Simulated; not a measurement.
# RbHgF3, PBEsol: a self-consistent calculation at fixed positions

Program: an electronic-structure code (development build), plane waves with its own PAW datasets. The cell is strained, with displaced atoms. It was generated, and needn't be a real material.

## Input

Lengths are in Å, energies in eV and positions fractional. Keys for the starting density, mixing and convergence are left out.

```yaml
crystal:
  lattice:
    - [4.441265, -0.001335, 0.008513]
    - [-0.001335, 4.426187, 0.013922]
    - [0.008513, 0.013922, 4.440815]
  atoms:
    - { symbol: Rb, position: [0.980182, 0.997147, 0.983268] }
    - { symbol: Hg, position: [0.482816, 0.54692, 0.49525] }
    - { symbol: F, position: [0.085335, 0.476955, 0.529927] }
    - { symbol: F, position: [0.543108, 0.040553, 0.472658] }
    - { symbol: F, position: [0.517983, 0.546912, 0.039045] }
kpoints:
  mp_grid: { grid: [4, 4, 4], shift: [0.0, 0.0, 0.5] }
magnetization:
  spin_polarized: false
scf:
  occupations: { method: fermi_dirac }
  lower_state_search: "off"
hamiltonian:
  pseudopotentials: { kind: paw }
  xc: pbesol
basis:
  ecutwfc: 420
```

## Result

- Free energy: -19285.9170 eV per cell, -3857.1834 eV per atom (its zero depends on the PAW datasets)
- Energy extrapolated to zero smearing: -19285.9164 eV per cell
- Valence electrons: 50
- k-points at the start of the run: 32
- Spin: not polarised

Electrons near each atom are the smooth valence density's integral over a sphere (radii in Å: Rb 1.40, Hg 1.40, F 0.96). The spheres may overlap, only waves up to 11 Å⁻¹ are summed, and the values aren't ionic charges.

| Atom | Electrons |
|---|---|
| Rb 1 | 7.44 |
| Hg 2 | 19.09 |
| F 3 | 6.83 |
| F 4 | 6.67 |
| F 5 | 6.70 |

Long-wave Fourier components of the smooth valence density, as the integral over the cell of the density times exp(-iG·r), in electrons:

| h k l | d, Å | Re | Im |
|---|---|---|---|
| 1 0 0 | 4.441 | -16.7 | -1.71 |
| 0 0 1 | 4.441 | -16.1 | -1.25 |
| 0 1 0 | 4.426 | -15.2 | 4.00 |
| 1 0 1 | 3.146 | 13.2 | 7.88 |
| 0 1 1 | 3.145 | 12.0 | 0.25 |
| 1 -1 0 | 3.136 | 11.8 | 10.2 |
| 1 0 -1 | 3.134 | 11.5 | -0.16 |
| 1 1 0 | 3.134 | 12.1 | 0.91 |
| 0 1 -1 | 3.125 | 11.2 | -0.01 |
| 1 1 1 | 2.569 | 5.31 | -4.92 |
| 1 -1 -1 | 2.564 | 7.04 | -5.17 |
| 1 -1 1 | 2.560 | 6.50 | -7.15 |
| 1 1 -1 | 2.552 | 6.29 | -2.53 |
| 2 0 0 | 2.221 | 21.6 | -4.58 |

This state isn't known to be the ground state.
